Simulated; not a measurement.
# Tm2Os4, a composed functional +U: a self-consistent calculation at fixed positions

Program: an electronic-structure code (development build), plane waves with its own PAW datasets. The cell is a known structure type with other elements put in, at an estimated volume. It was generated, and needn't be a real material.

## Input

Lengths are in Å, energies in eV and positions fractional. Keys for the starting density, mixing and convergence are left out.

```yaml
crystal:
  lattice:
    - [0.0, 3.7178, 3.7178]
    - [3.7178, 0.0, 3.7178]
    - [3.7178, 3.7178, 0.0]
  atoms:
    - { symbol: Tm, position: [0.0, 0.0, 0.0] }
    - { symbol: Tm, position: [0.25, 0.25, 0.25] }
    - { symbol: Os, position: [0.625, 0.625, 0.625] }
    - { symbol: Os, position: [0.125, 0.625, 0.625] }
    - { symbol: Os, position: [0.625, 0.625, 0.125] }
    - { symbol: Os, position: [0.625, 0.125, 0.625] }
kpoints:
  mp_grid: { grid: [4, 4, 4], shift: [0.0, 0.0, 0.0] }
magnetization:
  spin_polarized: false
scf:
  occupations: { method: fermi_dirac, width: 0.0213 }
hamiltonian:
  pseudopotentials: { kind: paw }
  xc: { exchange: { rpw86: 0.28, b88: 0.72 }, correlation: pbesol }
  hubbard:
    projectors: all-electron-ortho-atomic
    sites: [{ species: Tm, l: f, u_eff: 2.31 }]
basis:
  ecutwfc: 420
```

## Result

- Free energy: -71727.9532 eV per cell, -11954.6589 eV per atom (its zero depends on the PAW datasets)
- Energy extrapolated to zero smearing: -71727.9432 eV per cell
- Valence electrons: 110
- k-points at the start of the run: 36 (the crystal's symmetry wasn't imposed)
- Spin: not polarised

Electrons near each atom are the smooth valence density's integral over a sphere (radii in Å: Tm 1.40, Os 1.40). The spheres may overlap, only waves up to 11 Å⁻¹ are summed, and the values aren't ionic charges.

| Atom | Electrons |
|---|---|
| Tm 1 | 21.11 |
| Tm 2 | 21.11 |
| Os 3 | 15.13 |
| Os 4 | 15.13 |
| Os 5 | 15.13 |
| Os 6 | 15.13 |

Eigenvalues of the Hubbard occupation matrices (for one spin):

- Tm 1 4f: 0.47 0.96 0.97 0.97 0.98 0.98 0.99
- Tm 2 4f: 0.47 0.96 0.97 0.97 0.98 0.98 0.99

Long-wave Fourier components of the smooth valence density, as the integral over the cell of the density times exp(-iG·r), in electrons:

| h k l | d, Å | Re | Im |
|---|---|---|---|
| 0 1 0 | 4.293 | 1.78 | -1.78 |
| 1 0 0 | 4.293 | 1.78 | -1.78 |
| 0 0 1 | 4.293 | 1.78 | -1.78 |
| 1 1 1 | 4.293 | 1.78 | 1.78 |
| 1 2 1 | 2.629 | 28.9 | 0.00 |
| 2 1 1 | 2.629 | 28.9 | 0.00 |
| 0 1 -1 | 2.629 | 28.9 | 0.00 |
| 1 0 -1 | 2.629 | 28.9 | 0.00 |
| 1 -1 0 | 2.629 | 28.9 | 0.00 |
| 1 1 2 | 2.629 | 28.9 | 0.00 |
| 0 2 1 | 2.242 | 21.7 | 21.7 |
| 1 1 -1 | 2.242 | 21.7 | -21.7 |
| 1 2 0 | 2.242 | 21.7 | 21.7 |
| 1 -1 1 | 2.242 | 21.7 | -21.7 |

This state isn't known to be the ground state. Spin polarisation was switched off, and a magnetic state may lie much lower.
